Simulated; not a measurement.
# Br4Be2, PBE: a self-consistent calculation at fixed positions

Program: an electronic-structure code (development build), plane waves with its own PAW datasets. The cell is strained, with displaced atoms. It was generated, and needn't be a real material.

## Input

Lengths are in Å, energies in eV and positions fractional. Keys for the starting density, mixing and convergence are left out.

```yaml
crystal:
  lattice:
    - [-0.045801, 0.005012, 5.396011]
    - [5.32834, -0.029007, -0.046015]
    - [2.659972, 4.926563, -2.716309]
  atoms:
    - { symbol: Br, position: [0.111603, 0.105902, 0.236115] }
    - { symbol: Br, position: [0.882143, 0.908233, 0.783334] }
    - { symbol: Br, position: [0.364698, 0.329941, 0.759439] }
    - { symbol: Br, position: [0.623516, 0.646647, 0.242718] }
    - { symbol: Be, position: [0.272993, 0.008629, 0.01535] }
    - { symbol: Be, position: [0.741369, 0.013848, 0.995906] }
kpoints:
  mp_grid: { grid: [4, 4, 4], shift: [0.0, 0.5, 0.5] }
magnetization:
  spin_polarized: false
scf:
  occupations: { method: fermi_dirac }
  lower_state_search: "off"
hamiltonian:
  pseudopotentials: { kind: paw }
  xc: pbe
basis:
  ecutwfc: 420
```

## Result

- Free energy: -11323.8061 eV per cell, -1887.3010 eV per atom (its zero depends on the PAW datasets)
- Energy extrapolated to zero smearing: -11323.8061 eV per cell
- Valence electrons: 32
- k-points at the start of the run: 32
- Spin: not polarised

Electrons near each atom are the smooth valence density's integral over a sphere (radii in Å: Br 1.40, Be 1.31). The spheres may overlap, only waves up to 11 Å⁻¹ are summed, and the values aren't ionic charges.

| Atom | Electrons |
|---|---|
| Br 1 | 6.24 |
| Br 2 | 6.26 |
| Br 3 | 6.27 |
| Br 4 | 6.18 |
| Be 5 | 2.54 |
| Be 6 | 2.59 |

Long-wave Fourier components of the smooth valence density, as its integral over the cell times exp(-iG·r), in electrons:

| h k l | d, Å | Re | Im |
|---|---|---|---|
| 0 0 1 | 4.943 | 4.46 | -0.18 |
| 1 0 0 | 4.739 | 0.44 | -0.07 |
| 1 0 -1 | 4.733 | -0.05 | 0.27 |
| 0 1 0 | 4.711 | 4.88 | -0.86 |
| 0 1 1 | 4.669 | 5.65 | 0.78 |
| 1 -1 -1 | 3.824 | 0.84 | 0.30 |
| 1 1 0 | 3.759 | -0.20 | -0.25 |
| 1 -1 0 | 3.038 | 11.5 | 0.16 |
| 1 -1 -2 | 3.011 | -11.0 | -0.87 |
| 1 1 -1 | 3.002 | 11.1 | 0.88 |
| 1 1 1 | 2.983 | -10.9 | -0.09 |
| 0 1 -1 | 2.816 | -0.15 | -0.38 |
| 1 0 1 | 2.815 | 0.59 | 0.19 |
| 1 0 -2 | 2.810 | 0.44 | -0.17 |

This state isn't known to be the ground state.
